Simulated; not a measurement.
# C2Cl2O4Pb2, a composed functional: a self-consistent calculation at fixed positions

Program: an electronic-structure code (development build), plane waves with its own PAW datasets. The cell is disordered. It was generated, and needn't be a real material.

## Input

Lengths are in Å, energies in eV and positions fractional. Keys for the starting density, mixing and convergence are left out.

```yaml
crystal:
  lattice:
    - [5.619379, -0.041992, 0.294779]
    - [-0.096923, 5.643045, -0.120656]
    - [0.007703, 0.293528, 5.341424]
  atoms:
    - { symbol: C, position: [0.042328, 0.917059, 0.488707] }
    - { symbol: C, position: [0.99086, 0.526694, 0.590536] }
    - { symbol: Cl, position: [0.455554, 0.765634, 0.472249] }
    - { symbol: Cl, position: [0.752013, 0.080785, 0.215594] }
    - { symbol: O, position: [0.627327, 0.317424, 0.568686] }
    - { symbol: O, position: [0.668512, 0.588073, 0.832906] }
    - { symbol: O, position: [0.946215, 0.200048, 0.820779] }
    - { symbol: O, position: [0.605723, 0.008659, 0.81032] }
    - { symbol: Pb, position: [0.278766, 0.300475, 0.238625] }
    - { symbol: Pb, position: [0.17385, 0.802734, 0.965409] }
kpoints:
  mp_grid: { grid: [3, 3, 4], shift: [0.0, 0.5, 0.5] }
magnetization:
  spin_polarized: false
scf:
  occupations: { method: fermi_dirac }
  lower_state_search: "off"
hamiltonian:
  pseudopotentials: { kind: paw }
  xc: { exchange: rpbe, correlation: pbe }
basis:
  ecutwfc: 420
```

## Result

- Free energy: -28765.6971 eV per cell, -2876.5697 eV per atom (its zero depends on the PAW datasets)
- Energy extrapolated to zero smearing: -28765.5688 eV per cell
- Valence electrons: 74
- k-points at the start of the run: 18
- Spin: not polarised

Electrons near each atom are the smooth valence density's integral over a sphere (radii in Å: C 1.06, Cl 1.28, O 0.95, Pb 1.40). The spheres may overlap, only waves up to 11 Å⁻¹ are summed, and the values aren't ionic charges.

| Atom | Electrons |
|---|---|
| C 1 | 3.05 |
| C 2 | 2.96 |
| Cl 3 | 6.09 |
| Cl 4 | 6.07 |
| O 5 | 5.21 |
| O 6 | 5.23 |
| O 7 | 5.26 |
| O 8 | 5.22 |
| Pb 9 | 11.77 |
| Pb 10 | 11.79 |

Long-wave Fourier components of the smooth valence density, as its integral over the cell times exp(-iG·r), in electrons:

| h k l | d, Å | Re | Im |
|---|---|---|---|
| 0 1 0 | 5.640 | 5.56 | -2.57 |
| 1 0 0 | 5.617 | -1.43 | -3.54 |
| 0 0 1 | 5.339 | 3.31 | 3.55 |
| 1 -1 0 | 4.036 | -3.55 | 1.20 |
| 1 0 1 | 3.979 | -6.83 | -3.41 |
| 0 1 1 | 3.946 | -2.78 | 3.79 |
| 1 1 0 | 3.926 | 7.89 | 2.15 |
| 0 1 -1 | 3.811 | 13.0 | 4.94 |
| 1 0 -1 | 3.769 | 18.4 | -6.40 |
| 1 1 1 | 3.261 | 12.3 | 7.07 |
| 1 -1 1 | 3.241 | 2.03 | -9.75 |
| 1 -1 -1 | 3.198 | -4.88 | 8.39 |
| 1 1 -1 | 3.073 | -6.91 | -5.30 |
| 0 2 0 | 2.820 | -9.85 | 3.90 |

This state isn't known to be the ground state.
